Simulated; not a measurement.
# OsPt6Ba2Ca, a composed functional: a self-consistent calculation at fixed positions

Program: an electronic-structure code (development build), plane waves with its own PAW datasets. The cell is a known structure type with other elements put in, at an estimated volume. It was generated, and needn't be a real material.

## Input

Lengths are in Å, energies in eV and positions fractional. Keys for the starting density, mixing and convergence are left out.

```yaml
crystal:
  lattice:
    - [0.0, 4.529797, 4.529797]
    - [4.529797, 0.0, 4.529797]
    - [4.529797, 4.529797, 0.0]
  atoms:
    - { symbol: Os, position: [0.0, 0.0, 0.0] }
    - { symbol: Pt, position: [0.767, 0.233, 0.233] }
    - { symbol: Pt, position: [0.233, 0.767, 0.233] }
    - { symbol: Pt, position: [0.233, 0.767, 0.767] }
    - { symbol: Pt, position: [0.767, 0.233, 0.767] }
    - { symbol: Pt, position: [0.233, 0.233, 0.767] }
    - { symbol: Pt, position: [0.767, 0.767, 0.233] }
    - { symbol: Ba, position: [0.25, 0.25, 0.25] }
    - { symbol: Ba, position: [0.75, 0.75, 0.75] }
    - { symbol: Ca, position: [0.5, 0.5, 0.5] }
kpoints:
  mp_grid: { grid: [4, 4, 4], shift: [0.0, 0.0, 0.0] }
magnetization:
  spin_polarized: false
scf:
  occupations: { method: fermi_dirac, width: 0.015 }
  lower_state_search: "off"
hamiltonian:
  pseudopotentials: { kind: paw }
  xc:
    exchange: { pbe: { weight: 1.0, kappa: 0.565, mu: 0.1228 } }
    correlation: { pbe: { weight: 1.0, beta: 0.0753 } }
basis:
  ecutwfc: 420
```

## Result

- Free energy: -98838.7921 eV per cell, -9883.8792 eV per atom (its zero depends on the PAW datasets)
- Energy extrapolated to zero smearing: -98838.7894 eV per cell
- Valence electrons: 154
- k-points at the start of the run: 8
- Spin: not polarised

Electrons near each atom are the smooth valence density's integral over a sphere (radii in Å: Os 1.40, Pt 1.40, Ba 1.40, Ca 1.40). The spheres may overlap, only waves up to 11 Å⁻¹ are summed, and the values aren't ionic charges.

| Atom | Electrons |
|---|---|
| Os 1 | 18.06 |
| Pt 2 | 17.56 |
| Pt 3 | 17.56 |
| Pt 4 | 17.56 |
| Pt 5 | 17.56 |
| Pt 6 | 17.56 |
| Pt 7 | 17.56 |
| Ba 8 | 7.51 |
| Ba 9 | 7.51 |
| Ca 10 | 9.78 |

Long-wave Fourier components of the smooth valence density, as its integral over the cell times exp(-iG·r), in electrons:

| h k l | d, Å | Re | Im |
|---|---|---|---|
| 0 0 1 | 5.231 | 14.6 | 0.00 |
| 0 1 0 | 5.231 | 14.6 | 0.00 |
| 1 0 0 | 5.231 | 14.6 | 0.00 |
| 1 1 1 | 5.231 | 14.6 | 0.00 |
| 0 1 1 | 4.530 | 36.7 | 0.00 |
| 1 0 1 | 4.530 | 36.7 | 0.00 |
| 1 1 0 | 4.530 | 36.7 | 0.00 |
| 1 2 1 | 3.203 | 1.19 | 0.00 |
| 2 1 1 | 3.203 | 1.19 | 0.00 |
| 0 1 -1 | 3.203 | 1.19 | 0.00 |
| 1 0 -1 | 3.203 | 1.19 | 0.00 |
| 1 1 2 | 3.203 | 1.19 | 0.00 |
| 1 -1 0 | 3.203 | 1.19 | 0.00 |
| 0 1 2 | 2.732 | 0.92 | 0.00 |

This state isn't known to be the ground state.
